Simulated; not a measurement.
# TiPbO3, revPBE: a self-consistent calculation at fixed positions

Program: an electronic-structure code (development build), plane waves with its own PAW datasets. The cell is strained, with displaced atoms. It was generated, and needn't be a real material.

## Input

Lengths are in Å, energies in eV and positions fractional. Keys for the starting density, mixing and convergence are left out.

```yaml
crystal:
  lattice:
    - [3.992314, 0.004078, 0.006504]
    - [0.004078, 3.982552, 0.015277]
    - [0.006922, 0.016259, 4.258003]
  atoms:
    - { symbol: Ti, position: [0.00157, 0.995037, 0.026098] }
    - { symbol: Pb, position: [0.502122, 0.501929, 0.496696] }
    - { symbol: O, position: [0.98844, 0.008674, 0.611115] }
    - { symbol: O, position: [0.496324, 0.9952, 0.10703] }
    - { symbol: O, position: [0.996532, 0.484497, 0.108907] }
kpoints:
  mp_grid: { grid: [5, 5, 4], shift: [0.0, 0.0, 0.0] }
magnetization:
  spin_polarized: false
scf:
  occupations: { method: fermi_dirac }
  lower_state_search: "off"
hamiltonian:
  pseudopotentials: { kind: paw }
  xc: revpbe
basis:
  ecutwfc: 420
```

## Result

- Free energy: -16130.1297 eV per cell, -3226.0259 eV per atom (its zero depends on the PAW datasets)
- Energy extrapolated to zero smearing: -16130.1297 eV per cell
- Valence electrons: 44
- k-points at the start of the run: 51
- Spin: not polarised

Electrons near each atom are the smooth valence density's integral over a sphere (radii in Å: Ti 1.40, Pb 1.40, O 0.95). The spheres may overlap, only waves up to 11 Å⁻¹ are summed, and the values aren't ionic charges.

| Atom | Electrons |
|---|---|
| Ti 1 | 11.78 |
| Pb 2 | 11.78 |
| O 3 | 5.68 |
| O 4 | 5.67 |
| O 5 | 5.67 |

Long-wave Fourier components of the smooth valence density, as the integral over the cell of the density times exp(-iG·r), in electrons:

| h k l | d, Å | Re | Im |
|---|---|---|---|
| 0 0 1 | 4.258 | 3.19 | -4.84 |
| 1 0 0 | 3.992 | 4.33 | 0.40 |
| 0 1 0 | 3.982 | 4.36 | -0.26 |
| 0 1 1 | 2.920 | 10.8 | 1.96 |
| 1 0 1 | 2.917 | 10.5 | 1.40 |
| 1 0 -1 | 2.908 | 10.9 | -2.21 |
| 0 1 -1 | 2.897 | 10.8 | -1.80 |
| 1 1 0 | 2.822 | 9.49 | -0.71 |
| 1 -1 0 | 2.817 | 9.40 | 0.63 |
| 1 1 1 | 2.361 | -8.89 | 5.72 |
| 1 -1 -1 | 2.353 | -8.26 | -6.34 |
| 1 -1 1 | 2.346 | -8.52 | 5.62 |
| 1 1 -1 | 2.344 | -7.93 | -6.26 |
| 0 0 2 | 2.129 | 11.6 | -11.2 |

This state isn't known to be the ground state.
